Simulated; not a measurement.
# Rb4H4Te4, r2SCAN: a self-consistent calculation at fixed positions

Program: an electronic-structure code (development build), plane waves with its own PAW datasets. The cell is a known structure type with other elements put in, then strained and with its atoms displaced. It was generated, and needn't be a real material.

## Input

Lengths are in Å, energies in eV and positions fractional. Keys for the starting density, mixing and convergence are left out.

```yaml
crystal:
  lattice:
    - [6.916102, -0.027983, -0.018922]
    - [-0.018687, 4.698914, -0.118768]
    - [-3.170917, -0.205383, 8.671734]
  atoms:
    - { symbol: Rb, position: [0.770015, 0.251966, 0.058364] }
    - { symbol: Rb, position: [0.728656, 0.743542, 0.441558] }
    - { symbol: Rb, position: [0.226509, 0.742785, 0.939631] }
    - { symbol: Rb, position: [0.260513, 0.242129, 0.557084] }
    - { symbol: H, position: [0.306347, 0.141298, 0.238475] }
    - { symbol: H, position: [0.197754, 0.616057, 0.259308] }
    - { symbol: H, position: [0.694441, 0.869459, 0.751929] }
    - { symbol: H, position: [0.794883, 0.365954, 0.735847] }
    - { symbol: Te, position: [0.445667, 0.276553, 0.209877] }
    - { symbol: Te, position: [0.045722, 0.759418, 0.284316] }
    - { symbol: Te, position: [0.565667, 0.730183, 0.792257] }
    - { symbol: Te, position: [0.941503, 0.236927, 0.70803] }
kpoints:
  mp_grid: { grid: [3, 4, 2], shift: [0.5, 0.5, 0.0] }
magnetization:
  spin_polarized: false
scf:
  occupations: { method: fermi_dirac }
  lower_state_search: "off"
hamiltonian:
  pseudopotentials: { kind: paw }
  xc: r2scan
basis:
  ecutwfc: 500
```

## Result

- Free energy: -41149.5503 eV per cell, -3429.1292 eV per atom (its zero depends on the PAW datasets)
- Energy extrapolated to zero smearing: -41149.5503 eV per cell
- Valence electrons: 104
- k-points at the start of the run: 12
- Spin: not polarised

Electrons near each atom are the smooth valence density's integral over a sphere (radii in Å: Rb 1.40, H 0.66, Te 1.40). The spheres may overlap, only waves up to 11 Å⁻¹ are summed, and the values aren't ionic charges.

| Atom | Electrons |
|---|---|
| Rb 1 | 7.56 |
| Rb 2 | 7.57 |
| Rb 3 | 7.55 |
| Rb 4 | 7.56 |
| H 5 | 1.06 |
| H 6 | 0.95 |
| H 7 | 1.05 |
| H 8 | 1.02 |
| Te 9 | 14.79 |
| Te 10 | 14.71 |
| Te 11 | 14.77 |
| Te 12 | 14.78 |

Long-wave Fourier components of the smooth valence density, as its integral over the cell times exp(-iG·r), in electrons:

| h k l | d, Å | Re | Im |
|---|---|---|---|
| 0 0 1 | 8.655 | 0.44 | -0.19 |
| 1 0 0 | 6.487 | 0.95 | 2.01 |
| 1 0 -1 | 6.354 | 1.78 | -0.22 |
| 0 1 0 | 4.694 | -2.27 | 0.00 |
| 1 0 1 | 4.497 | -19.8 | -0.01 |
| 1 0 -2 | 4.365 | 0.18 | -0.17 |
| 0 0 2 | 4.327 | -28.3 | -0.72 |
| 0 1 -1 | 4.216 | -1.55 | -0.27 |
| 0 1 1 | 4.042 | -1.30 | 1.62 |
| 1 -1 0 | 3.849 | 4.91 | -0.33 |
| 1 1 -1 | 3.799 | -25.2 | 1.40 |
| 1 1 0 | 3.759 | 2.73 | 0.29 |
| 1 -1 -1 | 3.753 | 24.6 | 0.24 |
| 2 0 -1 | 3.456 | -1.70 | 1.65 |

This state isn't known to be the ground state.
